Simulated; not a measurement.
# F4S4Er4, a composed functional: a self-consistent calculation at fixed positions

Program: an electronic-structure code (development build), plane waves with its own PAW datasets. The cell is strained, with displaced atoms. It was generated, and needn't be a real material.

## Input

Lengths are in Å, energies in eV and positions fractional. Keys for the starting density, mixing and convergence are left out.

```yaml
crystal:
  lattice:
    - [7.578803, 0.01396, -0.010714]
    - [0.00698, 3.77269, -0.004756]
    - [-0.009743, -0.008651, 6.878531]
  atoms:
    - { symbol: F, position: [0.418983, 0.246234, 0.026911] }
    - { symbol: F, position: [0.89277, 0.288988, 0.039482] }
    - { symbol: F, position: [0.134278, 0.798668, 0.977319] }
    - { symbol: F, position: [0.651843, 0.691554, 0.000563] }
    - { symbol: S, position: [0.14992, 0.247038, 0.662463] }
    - { symbol: S, position: [0.631486, 0.263227, 0.623386] }
    - { symbol: S, position: [0.380222, 0.729763, 0.359022] }
    - { symbol: S, position: [0.820949, 0.704069, 0.378472] }
    - { symbol: Er, position: [0.126071, 0.232908, 0.237989] }
    - { symbol: Er, position: [0.691573, 0.186845, 0.215174] }
    - { symbol: Er, position: [0.356829, 0.71789, 0.751493] }
    - { symbol: Er, position: [0.863537, 0.783188, 0.738538] }
kpoints:
  mp_grid: { grid: [3, 5, 3], shift: [0.5, 0.0, 0.0] }
magnetization:
  spin_polarized: false
scf:
  occupations: { method: fermi_dirac }
  lower_state_search: "off"
hamiltonian:
  pseudopotentials: { kind: paw }
  xc:
    exchange: { pbe: { weight: 1.0, kappa: 0.522, mu: 0.1002 } }
    correlation: pbe
basis:
  ecutwfc: 420
```

## Result

- Free energy: -54404.0461 eV per cell, -4533.6705 eV per atom (its zero depends on the PAW datasets)
- Energy extrapolated to zero smearing: -54402.9394 eV per cell
- Valence electrons: 140
- k-points at the start of the run: 23
- Spin: not polarised

Electrons near each atom are the smooth valence density's integral over a sphere (radii in Å: F 0.96, S 1.32, Er 1.40). The spheres may overlap, only waves up to 11 Å⁻¹ are summed, and the values aren't ionic charges.

| Atom | Electrons |
|---|---|
| F 1 | 6.64 |
| F 2 | 6.77 |
| F 3 | 6.68 |
| F 4 | 6.68 |
| S 5 | 5.43 |
| S 6 | 5.31 |
| S 7 | 5.22 |
| S 8 | 5.60 |
| Er 9 | 19.89 |
| Er 10 | 20.38 |
| Er 11 | 20.03 |
| Er 12 | 20.01 |

Long-wave Fourier components of the smooth valence density, as its integral over the cell times exp(-iG·r), in electrons:

| h k l | d, Å | Re | Im |
|---|---|---|---|
| 1 0 0 | 7.579 | 5.39 | 6.05 |
| 0 0 1 | 6.878 | 17.5 | -0.93 |
| 1 0 -1 | 5.101 | -6.87 | 5.60 |
| 1 0 1 | 5.086 | 6.50 | -2.72 |
| 2 0 0 | 3.789 | -20.4 | 3.60 |
| 0 1 0 | 3.773 | 4.87 | 0.04 |
| 0 0 2 | 3.439 | -40.9 | -13.9 |
| 1 1 0 | 3.382 | 6.63 | -0.08 |
| 1 -1 0 | 3.372 | 2.00 | 9.30 |
| 2 0 -1 | 3.323 | 45.2 | -10.2 |
| 2 0 1 | 3.315 | -42.5 | -0.20 |
| 0 1 -1 | 3.311 | 53.7 | 0.30 |
| 0 1 1 | 3.304 | -52.4 | -11.8 |
| 1 0 -2 | 3.135 | -14.2 | 1.54 |

This state isn't known to be the ground state.
